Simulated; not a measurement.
# Li3FeBi2, PBE0: a self-consistent calculation at fixed positions

Program: an electronic-structure code (development build), plane waves with its own PAW datasets. The cell is a known structure type with other elements put in, at an estimated volume. It was generated, and needn't be a real material.

## Input

Lengths are in Å, energies in eV and positions fractional. Keys for the starting density, mixing and convergence are left out.

```yaml
crystal:
  lattice:
    - [2.201739, 3.813521, 0.0]
    - [-2.201739, 3.813521, 0.0]
    - [0.0, 0.0, 7.014037]
  atoms:
    - { symbol: Li, position: [0.3333, 0.3334, 0.641], spin: 0.0 }
    - { symbol: Li, position: [0.6667, 0.6666, 0.359], spin: 0.0 }
    - { symbol: Li, position: [0.0, 0.0, 0.5], spin: 0.0 }
    - { symbol: Fe, position: [0.0, 0.0, 0.0], spin: 4.0 }
    - { symbol: Bi, position: [0.3333, 0.3334, 0.25062], spin: 0.0 }
    - { symbol: Bi, position: [0.6667, 0.6666, 0.74938], spin: 0.0 }
kpoints:
  mp_grid: { grid: [5, 5, 3], shift: [0, 0, 0] }
magnetization:
  spin_polarized: true
scf:
  occupations: { method: gaussian, width: 0.0589 }
hamiltonian:
  pseudopotentials: { kind: paw }
  xc: pbe0
basis:
  ecutwfc: 420
```

## Result

- Free energy: -29888.8534 eV per cell, -4981.4756 eV per atom (its zero depends on the PAW datasets)
- Energy extrapolated to zero smearing: -29888.8532 eV per cell
- Valence electrons: 55
- k-points at the start of the run: 24
- Spin: collinear
- Total spin moment of the cell: about 3.4 μB

Electrons near each atom are the smooth valence density's integral over a sphere (radii in Å: Li 1.40, Fe 1.40, Bi 1.40). The spheres may overlap, only waves up to 11 Å⁻¹ are summed, and the values aren't ionic charges. The spin moments are the program's own, from other spheres that don't overlap.

| Atom | Electrons | Spin moment, μB |
|---|---|---|
| Li 1 | 2.99 | 0.01 |
| Li 2 | 2.99 | 0.01 |
| Li 3 | 2.69 | 0.02 |
| Fe 4 | 14.78 | 3.62 |
| Bi 5 | 13.00 | -0.05 |
| Bi 6 | 13.00 | -0.05 |

Long-wave Fourier components of the smooth valence density, as its integral over the cell times exp(-iG·r), in electrons:

| h k l | d, Å | Re | Im |
|---|---|---|---|
| 0 0 1 | 7.014 | 8.72 | 0.00 |
| 0 1 0 | 3.813 | 2.70 | 0.00 |
| 1 1 0 | 3.813 | 2.71 | 0.00 |
| 1 0 0 | 3.813 | 2.70 | 0.00 |
| 0 0 2 | 3.507 | -5.01 | 0.00 |
| 0 1 1 | 3.350 | -1.38 | 0.00 |
| 0 1 -1 | 3.350 | 23.9 | 0.00 |
| 1 1 1 | 3.350 | 24.0 | 0.00 |
| 1 1 -1 | 3.350 | -1.43 | 0.00 |
| 1 0 1 | 3.350 | -1.41 | 0.00 |
| 1 0 -1 | 3.350 | 23.9 | 0.00 |
| 0 1 2 | 2.581 | 16.1 | 0.00 |
| 0 1 -2 | 2.581 | 21.5 | 0.00 |
| 1 1 2 | 2.581 | 21.7 | 0.00 |

This state isn't known to be the ground state.
